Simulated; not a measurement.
# Au5Sr, PBE0: a self-consistent calculation at fixed positions

Program: an electronic-structure code (development build), plane waves with its own PAW datasets. The cell is a known structure type with other elements put in, at an estimated volume. It was generated, and needn't be a real material.

## Input

Lengths are in Å, energies in eV and positions fractional. Keys for the starting density, mixing and convergence are left out.

```yaml
crystal:
  lattice:
    - [2.832155, 4.905432, 0.0]
    - [-2.832155, 4.905432, 0.0]
    - [0.0, 0.0, 4.610299]
  atoms:
    - { symbol: Au, position: [0.3333, 0.3334, 0.0] }
    - { symbol: Au, position: [0.6666, 0.6667, 0.0] }
    - { symbol: Au, position: [0.5, 0.5, 0.5] }
    - { symbol: Au, position: [0.5, 0.0, 0.5] }
    - { symbol: Au, position: [0.0, 0.5, 0.5] }
    - { symbol: Sr, position: [0.0, 0.0, 0.0] }
kpoints:
  mp_grid: { grid: [2, 2, 2], shift: [0, 0, 0] }
magnetization:
  spin_polarized: false
scf:
  occupations: { method: fermi_dirac }
hamiltonian:
  pseudopotentials: { kind: paw }
  xc: pbe0
basis:
  ecutwfc: 420
```

## Result

The hybrid ran on the mesh above. Its free energy and density were then corrected to a 4×4×4 mesh, by adding the change that a PBE run showed between the two meshes.

- Free energy: -69296.2001 eV per cell, -11549.3667 eV per atom (its zero depends on the PAW datasets)
- Valence electrons: 105
- k-points at the start of the run: 6
- Spin: not polarised

Electrons near each atom are the smooth valence density's integral over a sphere (radii in Å: Au 1.40, Sr 1.40). The spheres may overlap, only waves up to 11 Å⁻¹ are summed, and the values aren't ionic charges.

| Atom | Electrons |
|---|---|
| Au 1 | 17.90 |
| Au 2 | 17.90 |
| Au 3 | 17.91 |
| Au 4 | 17.89 |
| Au 5 | 17.89 |
| Sr 6 | 7.96 |

Long-wave Fourier components of the smooth valence density, as its integral over the cell times exp(-iG·r), in electrons:

| h k l | d, Å | Re | Im |
|---|---|---|---|
| 0 1 0 | 4.905 | -24.5 | 0.00 |
| 1 0 0 | 4.905 | -24.5 | 0.00 |
| 1 1 0 | 4.905 | -24.4 | 0.00 |
| 0 0 1 | 4.610 | -8.57 | 0.00 |
| 0 1 1 | 3.360 | 5.19 | 0.00 |
| 0 1 -1 | 3.360 | 5.19 | 0.00 |
| 1 0 1 | 3.360 | 5.19 | 0.00 |
| 1 0 -1 | 3.360 | 5.19 | 0.00 |
| 1 1 1 | 3.360 | 5.15 | 0.00 |
| 1 1 -1 | 3.360 | 5.15 | 0.00 |
| 1 -1 0 | 2.832 | 15.3 | 0.01 |
| 1 2 0 | 2.832 | 15.3 | -0.01 |
| 2 1 0 | 2.832 | 15.3 | 0.01 |
| 0 2 0 | 2.453 | 22.4 | 0.01 |

This state isn't known to be the ground state.
